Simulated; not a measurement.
# Mn2I4, PBE: a self-consistent calculation at fixed positions

Program: an electronic-structure code (development build), plane waves with its own PAW datasets. The cell is strained, with displaced atoms. It was generated, and needn't be a real material.

## Input

Lengths are in Å, energies in eV and positions fractional. Keys for the starting density, mixing and convergence are left out.

```yaml
crystal:
  lattice:
    - [6.228798, 3.573571, -0.01972]
    - [-2.100111, 3.614871, -0.000459]
    - [4.148665, -0.030634, 6.924867]
  atoms:
    - { symbol: Mn, position: [0.990227, 0.998974, 0.983125] }
    - { symbol: Mn, position: [0.524048, 0.50516, 0.948491] }
    - { symbol: I, position: [0.022993, 0.631613, 0.277563] }
    - { symbol: I, position: [0.527222, 0.106204, 0.241756] }
    - { symbol: I, position: [0.473347, 0.859103, 0.735469] }
    - { symbol: I, position: [0.958683, 0.399874, 0.735745] }
kpoints:
  mp_grid: { grid: [3, 5, 3], shift: [0.5, 0.5, 0.0] }
magnetization:
  spin_polarized: false
scf:
  occupations: { method: fermi_dirac }
  lower_state_search: "off"
hamiltonian:
  pseudopotentials: { kind: paw }
  xc: pbe
basis:
  ecutwfc: 420
```

## Result

- Free energy: -37845.8951 eV per cell, -6307.6492 eV per atom (its zero depends on the PAW datasets)
- Energy extrapolated to zero smearing: -37845.6389 eV per cell
- Valence electrons: 98
- k-points at the start of the run: 23
- Spin: not polarised

Electrons near each atom are the smooth valence density's integral over a sphere (radii in Å: Mn 1.40, I 1.40). The spheres may overlap, only waves up to 11 Å⁻¹ are summed, and the values aren't ionic charges.

| Atom | Electrons |
|---|---|
| Mn 1 | 13.80 |
| Mn 2 | 13.95 |
| I 3 | 15.00 |
| I 4 | 15.00 |
| I 5 | 15.03 |
| I 6 | 15.02 |

Long-wave Fourier components of the smooth valence density, as its integral over the cell times exp(-iG·r), in electrons:

| h k l | d, Å | Re | Im |
|---|---|---|---|
| 0 0 1 | 6.934 | 22.2 | 5.84 |
| 1 0 0 | 6.391 | -0.09 | 4.63 |
| 1 0 1 | 6.363 | -4.16 | 0.13 |
| 0 1 -1 | 4.003 | 3.78 | 4.41 |
| 0 1 0 | 4.002 | -0.84 | 4.27 |
| 1 0 -1 | 3.897 | -0.63 | 5.36 |
| 1 0 2 | 3.877 | 2.76 | 1.51 |
| 1 -1 1 | 3.622 | 0.69 | 3.68 |
| 1 1 0 | 3.604 | -4.79 | -2.19 |
| 2 0 1 | 3.591 | 2.60 | 1.40 |
| 0 0 2 | 3.467 | -24.3 | 7.86 |
| 1 -1 0 | 3.213 | -14.3 | -1.65 |
| 1 -1 2 | 3.207 | 58.0 | 10.4 |
| 1 1 -1 | 3.202 | -12.2 | -6.34 |

This state isn't known to be the ground state.
